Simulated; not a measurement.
# Br3CLi6, a composed functional: a self-consistent calculation at fixed positions

Program: an electronic-structure code (development build), plane waves with its own PAW datasets. The cell is a known structure type with other elements put in, at an estimated volume. It was generated, and needn't be a real material.

## Input

Lengths are in Å, energies in eV and positions fractional. Keys for the starting density, mixing and convergence are left out.

```yaml
crystal:
  lattice:
    - [0.0, 4.406098, 4.406098]
    - [4.406098, 0.0, 4.406098]
    - [4.406098, 4.406098, 0.0]
  atoms:
    - { symbol: Br, position: [0.0, 0.0, 0.0] }
    - { symbol: Br, position: [0.75, 0.75, 0.75] }
    - { symbol: Br, position: [0.25, 0.25, 0.25] }
    - { symbol: C, position: [0.5, 0.5, 0.5] }
    - { symbol: Li, position: [0.3176, 0.6824, 0.3176] }
    - { symbol: Li, position: [0.3176, 0.6824, 0.6824] }
    - { symbol: Li, position: [0.6824, 0.3176, 0.6824] }
    - { symbol: Li, position: [0.6824, 0.3176, 0.3176] }
    - { symbol: Li, position: [0.3176, 0.3176, 0.6824] }
    - { symbol: Li, position: [0.6824, 0.6824, 0.3176] }
kpoints:
  mp_grid: { grid: [4, 4, 4], shift: [0.0, 0.0, 0.0] }
magnetization:
  spin_polarized: false
scf:
  occupations: { method: fermi_dirac, width: 0.0631 }
  lower_state_search: "off"
hamiltonian:
  pseudopotentials: { kind: paw }
  xc: { exchange: r2scan, correlation: pbe }
basis:
  ecutwfc: 500
```

## Result

- Free energy: -9861.5800 eV per cell, -986.1580 eV per atom (its zero depends on the PAW datasets)
- Energy extrapolated to zero smearing: -9861.5092 eV per cell
- Valence electrons: 43
- k-points at the start of the run: 8
- Spin: not polarised

Electrons near each atom are the smooth valence density's integral over a sphere (radii in Å: Br 1.40, C 1.06, Li 1.40). The spheres may overlap, only waves up to 11 Å⁻¹ are summed, and the values aren't ionic charges.

| Atom | Electrons |
|---|---|
| Br 1 | 6.16 |
| Br 2 | 6.10 |
| Br 3 | 6.10 |
| C 4 | 4.32 |
| Li 5 | 3.68 |
| Li 6 | 3.68 |
| Li 7 | 3.68 |
| Li 8 | 3.68 |
| Li 9 | 3.68 |
| Li 10 | 3.68 |

Long-wave Fourier components of the smooth valence density, as its integral over the cell times exp(-iG·r), in electrons:

| h k l | d, Å | Re | Im |
|---|---|---|---|
| 0 0 1 | 5.088 | -4.41 | 0.00 |
| 0 1 0 | 5.088 | -4.41 | 0.00 |
| 1 0 0 | 5.088 | -4.41 | 0.00 |
| 1 1 1 | 5.088 | -4.41 | 0.00 |
| 0 1 1 | 4.406 | 4.90 | 0.00 |
| 1 0 1 | 4.406 | 4.90 | 0.00 |
| 1 1 0 | 4.406 | 4.90 | 0.00 |
| 0 1 -1 | 3.116 | 11.1 | 0.00 |
| 1 0 -1 | 3.116 | 11.1 | 0.00 |
| 1 1 2 | 3.116 | 11.1 | 0.00 |
| 1 2 1 | 3.116 | 11.1 | 0.00 |
| 1 -1 0 | 3.116 | 11.1 | 0.00 |
| 2 1 1 | 3.116 | 11.1 | 0.00 |
| 0 1 2 | 2.657 | 0.27 | 0.00 |

This state isn't known to be the ground state.
